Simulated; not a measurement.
# Al4Ti2, HSE06: a self-consistent calculation at fixed positions

Program: an electronic-structure code (development build), plane waves with its own PAW datasets. The cell matches entry 1528043 of the Crystallography Open Database, at 0.989 times its volume per atom.

## Input

Lengths are in Å, energies in eV and positions fractional. Keys for the starting density, mixing and convergence are left out.

```yaml
crystal:
  lattice:
    - [6.02464761, 1.97216748, 0.0]
    - [6.02464761, -1.97216748, 0.0]
    - [0.0, 0.0, -4.01646495]
  atoms:
    - { symbol: Al, position: [0.0, 0.0, 0.0] }
    - { symbol: Al, position: [0.176, 0.176, 0.5] }
    - { symbol: Al, position: [0.824, 0.824, 0.5] }
    - { symbol: Ti, position: [0.351, 0.351, 0.0], spin: 1.0 }
    - { symbol: Ti, position: [0.649, 0.649, 0.0], spin: 1.0 }
    - { symbol: Al, position: [0.5, 0.5, 0.5] }
kpoints:
  mp_grid: { grid: [5, 5, 5], shift: [0, 0, 0] }
magnetization:
  spin_polarized: true
scf:
  occupations: { method: gaussian, width: 0.0972 }
hamiltonian:
  pseudopotentials: { kind: paw }
  xc: hse06
basis:
  ecutwfc: 420
```

## Result

- Free energy: -7152.1080 eV per cell, -1192.0180 eV per atom (its zero depends on the PAW datasets)
- Energy extrapolated to zero smearing: -7152.1035 eV per cell
- Valence electrons: 36
- k-points at the start of the run: 27
- Spin: collinear, with every site's spin moment under 0.01 μB

Electrons near each atom are the smooth valence density's integral over a sphere (radii in Å: Al 1.40, Ti 1.40). The spheres may overlap, only waves up to 11 Å⁻¹ are summed, and the values aren't ionic charges.

| Atom | Electrons |
|---|---|
| Al 1 | 2.37 |
| Al 2 | 2.27 |
| Al 3 | 2.27 |
| Ti 4 | 10.92 |
| Ti 5 | 10.92 |
| Al 6 | 2.35 |

Long-wave Fourier components of the smooth valence density, as its integral over the cell times exp(-iG·r), in electrons:

| h k l | d, Å | Re | Im |
|---|---|---|---|
| 1 1 0 | 6.025 | -4.56 | 0.00 |
| 0 0 1 | 4.016 | 15.4 | 0.00 |
| 1 0 0 | 3.749 | -9.18 | 0.00 |
| 0 1 0 | 3.749 | -9.18 | 0.00 |
| 1 1 1 | 3.342 | -3.71 | 0.00 |
| 1 1 -1 | 3.342 | -3.71 | 0.00 |
| 2 2 0 | 3.012 | -11.1 | 0.00 |
| 2 1 0 | 2.814 | 12.1 | 0.00 |
| 1 2 0 | 2.814 | 12.1 | 0.00 |
| 1 0 1 | 2.740 | -7.54 | 0.00 |
| 1 0 -1 | 2.740 | -7.54 | 0.00 |
| 0 1 1 | 2.740 | -7.54 | 0.00 |
| 0 1 -1 | 2.740 | -7.54 | 0.00 |
| 2 2 1 | 2.410 | -9.57 | 0.00 |

This state isn't known to be the ground state.
